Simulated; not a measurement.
# Si4Ru4Er2, PBE: a self-consistent calculation at fixed positions

Program: an electronic-structure code (development build), plane waves with its own PAW datasets. The cell is strained, with displaced atoms. It was generated, and needn't be a real material.

## Input

Lengths are in Å, energies in eV and positions fractional. Keys for the starting density, mixing and convergence are left out.

```yaml
crystal:
  lattice:
    - [-1.956781, 5.846274, 4.755145]
    - [3.822427, 0.005942, -0.044703]
    - [1.968665, 2.226044, -5.091558]
  atoms:
    - { symbol: Si, position: [0.200388, 0.331344, 0.450538], spin: 0.0 }
    - { symbol: Si, position: [0.697154, 0.37625, 0.939222], spin: 0.0 }
    - { symbol: Si, position: [0.290268, 0.590045, 0.054859], spin: 0.0 }
    - { symbol: Si, position: [0.814607, 0.607665, 0.561697], spin: 0.0 }
    - { symbol: Ru, position: [0.337664, 0.216106, 0.842127], spin: 2.0 }
    - { symbol: Ru, position: [0.858494, 0.212678, 0.362824], spin: 2.0 }
    - { symbol: Ru, position: [0.114321, 0.768953, 0.621184], spin: 2.0 }
    - { symbol: Ru, position: [0.634381, 0.73839, 0.121435], spin: 2.0 }
    - { symbol: Er, position: [0.025226, 0.027132, 0.013645], spin: 3.0 }
    - { symbol: Er, position: [0.485596, 0.953382, 0.490718], spin: 3.0 }
kpoints:
  mp_grid: { grid: [3, 5, 4], shift: [0.5, 0.5, 0.0] }
magnetization:
  spin_polarized: true
scf:
  occupations: { method: fermi_dirac }
hamiltonian:
  pseudopotentials: { kind: paw }
  xc: pbe
basis:
  ecutwfc: 420
```

## Result

- Free energy: -50236.9375 eV per cell, -5023.6937 eV per atom (its zero depends on the PAW datasets)
- Energy extrapolated to zero smearing: -50236.7543 eV per cell
- Valence electrons: 124
- k-points at the start of the run: 31
- Spin: collinear
- Total spin moment of the cell: about 5.3 μB

Electrons near each atom are the smooth valence density's integral over a sphere (radii in Å: Si 1.40, Ru 1.40, Er 1.40). The spheres may overlap, only waves up to 11 Å⁻¹ are summed, and the values aren't ionic charges. The spin moments are the program's own, from other spheres that don't overlap.

| Atom | Electrons | Spin moment, μB |
|---|---|---|
| Si 1 | 4.72 | 0.00 |
| Si 2 | 4.12 | 0.00 |
| Si 3 | 4.16 | 0.00 |
| Si 4 | 4.40 | 0.00 |
| Ru 5 | 15.79 | 0.02 |
| Ru 6 | 15.71 | 0.01 |
| Ru 7 | 15.94 | 0.01 |
| Ru 8 | 15.57 | 0.01 |
| Er 9 | 20.11 | 2.63 |
| Er 10 | 20.00 | 2.61 |

Long-wave Fourier components of the smooth valence density, as its integral over the cell times exp(-iG·r), in electrons:

| h k l | d, Å | Re | Im |
|---|---|---|---|
| 1 0 0 | 7.257 | 3.11 | -4.99 |
| 0 0 1 | 5.338 | -1.48 | -1.38 |
| 1 0 -1 | 4.971 | -15.8 | -0.96 |
| 1 0 1 | 3.844 | 34.3 | -0.25 |
| 2 0 0 | 3.629 | 18.6 | -3.44 |
| 1 -1 -1 | 3.594 | 22.4 | -1.72 |
| 0 1 0 | 3.541 | 31.9 | 1.66 |
| 2 0 -1 | 3.454 | -3.59 | -7.04 |
| 0 1 1 | 3.436 | -1.07 | -6.90 |
| 1 -1 0 | 3.408 | 4.42 | 1.80 |
| 2 -1 -1 | 3.042 | -3.92 | 4.07 |
| 1 1 0 | 2.996 | 0.01 | -11.6 |
| 1 1 1 | 2.774 | -5.00 | -8.42 |
| 2 -1 0 | 2.769 | -4.64 | -6.73 |

This state isn't known to be the ground state. An open f shell has many self-consistent states, and a run often ends in a higher one.
